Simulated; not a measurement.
# NSH2, revPBE0: a self-consistent calculation at fixed positions

Program: an electronic-structure code (development build), plane waves with its own PAW datasets. The system is an isolated atom, molecule or cluster in a periodic box.

## Input

Lengths are in Å, energies in eV and positions fractional. Keys for the starting density, mixing and convergence are left out.

```yaml
crystal:
  lattice:
    - [9.48557, 0.0, 0.0]
    - [0.0, 9.886018, 0.0]
    - [0.0, 0.0, 9.533201]
  atoms:
    - { symbol: "N", position: [0.495558565, 0.492985222, 0.54868455] }
    - { symbol: S, position: [0.582414881, 0.583384553, 0.417133326], spin: 1.0 }
    - { symbol: H, position: [0.417585119, 0.549626287, 0.582866674] }
    - { symbol: H, position: [0.442885062, 0.416615447, 0.497323661] }
kpoints:
  mp_grid: { grid: [1, 1, 1], shift: [0, 0, 0] }
magnetization:
  spin_polarized: true
scf:
  occupations: { method: gaussian, width: 0.0153 }
hamiltonian:
  pseudopotentials: { kind: paw }
  xc: revpbe0
basis:
  ecutwfc: 420
```

## Result

- Free energy: -1320.4565 eV per cell, -330.1141 eV per atom (its zero depends on the PAW datasets)
- Valence electrons: 13
- k-points at the start of the run: 1
- Spin: collinear
- Total spin moment of the cell: about 1.0 μB

Electrons near each atom are the smooth valence density's integral over a sphere (radii in Å: N 1.02, S 1.32, H 0.66). The spheres may overlap, only waves up to 11 Å⁻¹ are summed, and the values aren't ionic charges. The spin moments are the program's own, from other spheres that don't overlap.

| Atom | Electrons | Spin moment, μB |
|---|---|---|
| N 1 | 5.34 | 0.05 |
| S 2 | 5.33 | 0.26 |
| H 3 | 1.03 | 0.00 |
| H 4 | 0.95 | 0.00 |

Long-wave Fourier components of the smooth valence density, as its integral over the cell times exp(-iG·r), in electrons:

| h k l | d, Å | Re | Im |
|---|---|---|---|
| 0 1 0 | 9.886 | -11.3 | 2.41 |
| 0 0 1 | 9.533 | -11.1 | -0.87 |
| 1 0 0 | 9.486 | -11.3 | 2.02 |
| 0 1 1 | 6.862 | 10.9 | -1.46 |
| 0 1 -1 | 6.862 | 8.46 | -2.29 |
| 1 1 0 | 6.845 | 8.64 | -3.38 |
| 1 -1 0 | 6.845 | 11.2 | 0.34 |
| 1 0 1 | 6.724 | 11.2 | -1.09 |
| 1 0 -1 | 6.724 | 8.23 | -1.94 |
| 1 1 1 | 5.560 | -9.68 | 3.08 |
| 1 1 -1 | 5.560 | -5.29 | 2.03 |
| 1 -1 1 | 5.560 | -9.80 | -0.98 |
| 1 -1 -1 | 5.560 | -9.35 | 0.34 |
| 0 2 0 | 4.943 | 7.56 | -3.07 |

This state isn't known to be the ground state.
